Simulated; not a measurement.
# SiCs2F6, a composed functional: a self-consistent calculation at fixed positions

Program: an electronic-structure code (development build), plane waves with its own PAW datasets. The cell matches entry 1010285 of the Crystallography Open Database, at 0.976 times its volume per atom.

## Input

Lengths are in Å, energies in eV and positions fractional. Keys for the starting density, mixing and convergence are left out.

```yaml
crystal:
  lattice:
    - [0.0, 4.40875394, 4.40875394]
    - [4.40875394, 0.0, 4.40875394]
    - [4.40875394, 4.40875394, 0.0]
  atoms:
    - { symbol: Si, position: [0.0, 0.0, 0.0] }
    - { symbol: Cs, position: [0.25, 0.25, 0.25] }
    - { symbol: Cs, position: [0.75, 0.75, 0.75] }
    - { symbol: F, position: [0.79, 0.21, 0.21] }
    - { symbol: F, position: [0.21, 0.79, 0.21] }
    - { symbol: F, position: [0.21, 0.79, 0.79] }
    - { symbol: F, position: [0.79, 0.21, 0.79] }
    - { symbol: F, position: [0.21, 0.21, 0.79] }
    - { symbol: F, position: [0.79, 0.79, 0.21] }
kpoints:
  mp_grid: { grid: [4, 4, 4], shift: [0.0, 0.0, 0.0] }
magnetization:
  spin_polarized: false
scf:
  occupations: { method: fermi_dirac }
  lower_state_search: "off"
hamiltonian:
  pseudopotentials: { kind: paw }
  xc: { exchange: pbe, correlation: pbe }
basis:
  ecutwfc: 420
```

## Result

- Free energy: -16838.1376 eV per cell, -1870.9042 eV per atom (its zero depends on the PAW datasets)
- Energy extrapolated to zero smearing: -16838.1376 eV per cell
- Valence electrons: 64
- k-points at the start of the run: 8
- Spin: not polarised

Electrons near each atom are the smooth valence density's integral over a sphere (radii in Å: Si 1.40, Cs 1.40, F 0.96). The spheres may overlap, only waves up to 11 Å⁻¹ are summed, and the values aren't ionic charges.

| Atom | Electrons |
|---|---|
| Si 1 | 4.92 |
| Cs 2 | 6.70 |
| Cs 3 | 6.70 |
| F 4 | 6.71 |
| F 5 | 6.71 |
| F 6 | 6.71 |
| F 7 | 6.71 |
| F 8 | 6.71 |
| F 9 | 6.71 |

Long-wave Fourier components of the smooth valence density, as its integral over the cell times exp(-iG·r), in electrons:

| h k l | d, Å | Re | Im |
|---|---|---|---|
| 0 0 1 | 5.091 | 11.9 | 0.00 |
| 0 1 0 | 5.091 | 11.9 | 0.00 |
| 1 0 0 | 5.091 | 11.9 | 0.00 |
| 1 1 1 | 5.091 | 11.9 | 0.00 |
| 0 1 1 | 4.409 | 5.60 | 0.00 |
| 1 0 1 | 4.409 | 5.60 | 0.00 |
| 1 1 0 | 4.409 | 5.60 | 0.00 |
| 0 1 -1 | 3.118 | -1.05 | 0.00 |
| 1 0 -1 | 3.118 | -1.05 | 0.00 |
| 1 1 2 | 3.118 | -1.05 | 0.00 |
| 1 2 1 | 3.118 | -1.05 | 0.00 |
| 1 -1 0 | 3.118 | -1.05 | 0.00 |
| 2 1 1 | 3.118 | -1.05 | 0.00 |
| 0 1 2 | 2.659 | -1.42 | 0.00 |

This state isn't known to be the ground state.
